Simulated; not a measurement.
# Au5Sr, PBE: a self-consistent calculation at fixed positions

Program: an electronic-structure code (development build), plane waves with its own PAW datasets. The cell is a crystal's, with a point defect. It was generated, and needn't be a real material.

## Input

Lengths are in Å, energies in eV and positions fractional. Keys for the starting density, mixing and convergence are left out.

```yaml
crystal:
  lattice:
    - [2.811876, 4.856253, -0.028842]
    - [-2.837097, 4.870815, 0.136156]
    - [-0.135353, 0.050826, 4.497555]
  atoms:
    - { symbol: Au, position: [0.988253, 0.99468, 0.026471] }
    - { symbol: Au, position: [0.361691, 0.313684, 0.022396] }
    - { symbol: Sr, position: [0.671804, 0.667736, 0.008987] }
    - { symbol: Au, position: [0.480199, 0.533428, 0.49763] }
    - { symbol: Au, position: [0.516325, 0.995216, 0.506971] }
    - { symbol: Au, position: [0.005551, 0.499846, 0.505293] }
kpoints:
  mp_grid: { grid: [4, 4, 4], shift: [0.5, 0.5, 0.0] }
magnetization:
  spin_polarized: false
scf:
  occupations: { method: methfessel_paxton, width: 0.0137 }
  lower_state_search: "off"
hamiltonian:
  pseudopotentials: { kind: paw }
  xc: pbe
basis:
  ecutwfc: 420
```

## Result

- Free energy: -69289.9381 eV per cell, -11548.3230 eV per atom (its zero depends on the PAW datasets)
- Energy extrapolated to zero smearing: -69289.9381 eV per cell
- Valence electrons: 105
- k-points at the start of the run: 32
- Spin: not polarised

Electrons near each atom are the smooth valence density's integral over a sphere (radii in Å: Au 1.40, Sr 1.40). The spheres may overlap, only waves up to 11 Å⁻¹ are summed, and the values aren't ionic charges.

| Atom | Electrons |
|---|---|
| Au 1 | 17.67 |
| Au 2 | 17.92 |
| Sr 3 | 8.45 |
| Au 4 | 17.96 |
| Au 5 | 17.99 |
| Au 6 | 17.93 |

Long-wave Fourier components of the smooth valence density, as the integral over the cell of the density times exp(-iG·r), in electrons:

| h k l | d, Å | Re | Im |
|---|---|---|---|
| 0 1 0 | 4.889 | -9.19 | -3.92 |
| 1 0 0 | 4.871 | -13.2 | -5.33 |
| 1 1 0 | 4.863 | -10.9 | 9.86 |
| 0 0 1 | 4.491 | -8.71 | -4.07 |
| 0 1 1 | 3.415 | 16.5 | -10.8 |
| 1 0 -1 | 3.370 | 15.6 | -2.70 |
| 1 1 1 | 3.336 | 18.2 | 5.72 |
| 1 1 -1 | 3.263 | 15.0 | 10.2 |
| 1 0 1 | 3.238 | 13.2 | -4.15 |
| 0 1 -1 | 3.209 | 18.3 | -8.62 |
| 1 -1 0 | 2.821 | 14.4 | 2.53 |
| 1 2 0 | 2.816 | 15.7 | 5.41 |
| 2 1 0 | 2.806 | 14.7 | -2.41 |
| 1 -1 -1 | 2.455 | 32.1 | -3.29 |

This state isn't known to be the ground state.
